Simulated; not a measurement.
# Mn2Re2Zn, a composed functional: a self-consistent calculation at fixed positions

Program: an electronic-structure code (development build), plane waves with its own PAW datasets. The cell is a known structure type with other elements put in, at an estimated volume. It was generated, and needn't be a real material.

## Input

Lengths are in Å, energies in eV and positions fractional. Keys for the starting density, mixing and convergence are left out.

```yaml
crystal:
  lattice:
    - [3.850117, 0.0, 0.0]
    - [-1.925058, 3.334301, 0.0]
    - [0.0, 0.0, 6.172961]
  atoms:
    - { symbol: Mn, position: [0.3333, 0.6667, 0.36944] }
    - { symbol: Mn, position: [0.6667, 0.3333, 0.63056] }
    - { symbol: Re, position: [0.3333, 0.6667, 0.76793] }
    - { symbol: Re, position: [0.6667, 0.3333, 0.23207] }
    - { symbol: Zn, position: [0.0, 0.0, 0.0] }
kpoints:
  mp_grid: { grid: [3, 3, 2], shift: [0, 0, 0] }
magnetization:
  spin_polarized: false
scf:
  occupations: { method: fermi_dirac, width: 0.039 }
hamiltonian:
  pseudopotentials: { kind: paw }
  xc:
    exchange: pbe
    correlation: pbe
    exx: { coeff: 0.408, omega: 0.241 }
basis:
  ecutwfc: 420
```

## Result

The hybrid ran on the mesh above. Its free energy and density were then corrected to a 5×5×3 mesh, by adding the change that a PBE run showed between the two meshes.

- Free energy: -32843.0729 eV per cell, -6568.6146 eV per atom (its zero depends on the PAW datasets)
- Valence electrons: 72
- k-points at the start of the run: 8
- Spin: not polarised

Electrons near each atom are the smooth valence density's integral over a sphere (radii in Å: Mn 1.40, Re 1.40, Zn 1.40). The spheres may overlap, only waves up to 11 Å⁻¹ are summed, and the values aren't ionic charges.

| Atom | Electrons |
|---|---|
| Mn 1 | 15.08 |
| Mn 2 | 15.08 |
| Re 3 | 13.77 |
| Re 4 | 13.77 |
| Zn 5 | 11.62 |

Long-wave Fourier components of the smooth valence density, as its integral over the cell times exp(-iG·r), in electrons:

| h k l | d, Å | Re | Im |
|---|---|---|---|
| 0 0 1 | 6.173 | -4.90 | 0.00 |
| 1 0 0 | 3.334 | -11.0 | 0.00 |
| 0 1 0 | 3.334 | -11.0 | 0.00 |
| 1 -1 0 | 3.334 | -11.1 | 0.00 |
| 0 0 2 | 3.087 | -9.41 | 0.00 |
| 0 1 1 | 2.934 | 13.7 | 0.00 |
| 0 1 -1 | 2.934 | 15.2 | 0.00 |
| 1 0 1 | 2.934 | 15.2 | 0.00 |
| 1 0 -1 | 2.934 | 13.7 | 0.00 |
| 1 -1 1 | 2.934 | 13.7 | 0.00 |
| 1 -1 -1 | 2.934 | 15.2 | 0.00 |
| 0 1 2 | 2.265 | -3.32 | 0.00 |
| 0 1 -2 | 2.265 | 29.6 | 0.00 |
| 1 0 2 | 2.265 | 29.6 | 0.00 |

This state isn't known to be the ground state.
